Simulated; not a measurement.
# CoO2Ag, LC-ωPBE: a self-consistent calculation at fixed positions

Program: an electronic-structure code (development build), plane waves with its own PAW datasets. The cell is a known structure type with other elements put in, at an estimated volume. It was generated, and needn't be a real material.

## Input

Lengths are in Å, energies in eV and positions fractional. Keys for the starting density, mixing and convergence are left out.

```yaml
crystal:
  lattice:
    - [2.918297, 0.0, 0.0]
    - [-1.459149, 2.527324, 0.0]
    - [0.0, -1.684879, 6.032126]
  atoms:
    - { symbol: Co, position: [0.5, 0.0, 0.5], spin: 3.0 }
    - { symbol: O, position: [0.1119, 0.2238, 0.3357] }
    - { symbol: O, position: [0.8881, 0.7762, 0.6643] }
    - { symbol: Ag, position: [0.0, 0.0, 0.0] }
kpoints:
  mp_grid: { grid: [4, 5, 2], shift: [0, 0, 0] }
magnetization:
  spin_polarized: true
scf:
  occupations: { method: fermi_dirac }
hamiltonian:
  pseudopotentials: { kind: paw }
  xc: lc_wpbe
basis:
  ecutwfc: 420
```

## Result

The hybrid ran on the mesh above. Its free energy and density were then corrected to a 7×7×3 mesh, by adding the change that a PBE run showed between the two meshes.

- Free energy: -13849.5184 eV per cell, -3462.3796 eV per atom (its zero depends on the PAW datasets)
- Valence electrons: 48
- Spin: collinear, with every site's spin moment under 0.01 μB

Electrons near each atom are the smooth valence density's integral over a sphere (radii in Å: Co 1.39, O 0.95, Ag 1.40). The spheres may overlap, only waves up to 11 Å⁻¹ are summed, and the values aren't ionic charges.

| Atom | Electrons |
|---|---|
| Co 1 | 17.44 |
| O 2 | 5.73 |
| O 3 | 5.73 |
| Ag 4 | 18.26 |

Long-wave Fourier components of the smooth valence density, as its integral over the cell times exp(-iG·r), in electrons:

| h k l | d, Å | Re | Im |
|---|---|---|---|
| 0 0 1 | 6.032 | -4.29 | 0.00 |
| 0 0 2 | 3.016 | 20.9 | 0.00 |
| 1 0 0 | 2.503 | 5.54 | 0.00 |
| 1 -1 0 | 2.503 | 5.54 | 0.00 |
| 0 1 -1 | 2.503 | 5.54 | 0.00 |
| 1 0 -1 | 2.434 | 22.8 | 0.00 |
| 1 -1 1 | 2.434 | 22.8 | 0.00 |
| 0 1 0 | 2.434 | 22.8 | 0.00 |
| 0 1 -2 | 2.206 | 13.4 | 0.00 |
| 1 0 1 | 2.206 | 13.4 | 0.00 |
| 1 -1 -1 | 2.206 | 13.4 | 0.00 |
| 1 0 -2 | 2.072 | -6.81 | 0.00 |
| 0 1 1 | 2.072 | -6.81 | 0.00 |
| 1 -1 2 | 2.072 | -6.81 | 0.00 |

This state isn't known to be the ground state. A hybrid can settle in a wrong state on a partly filled d or f shell, so these values are doubtful.
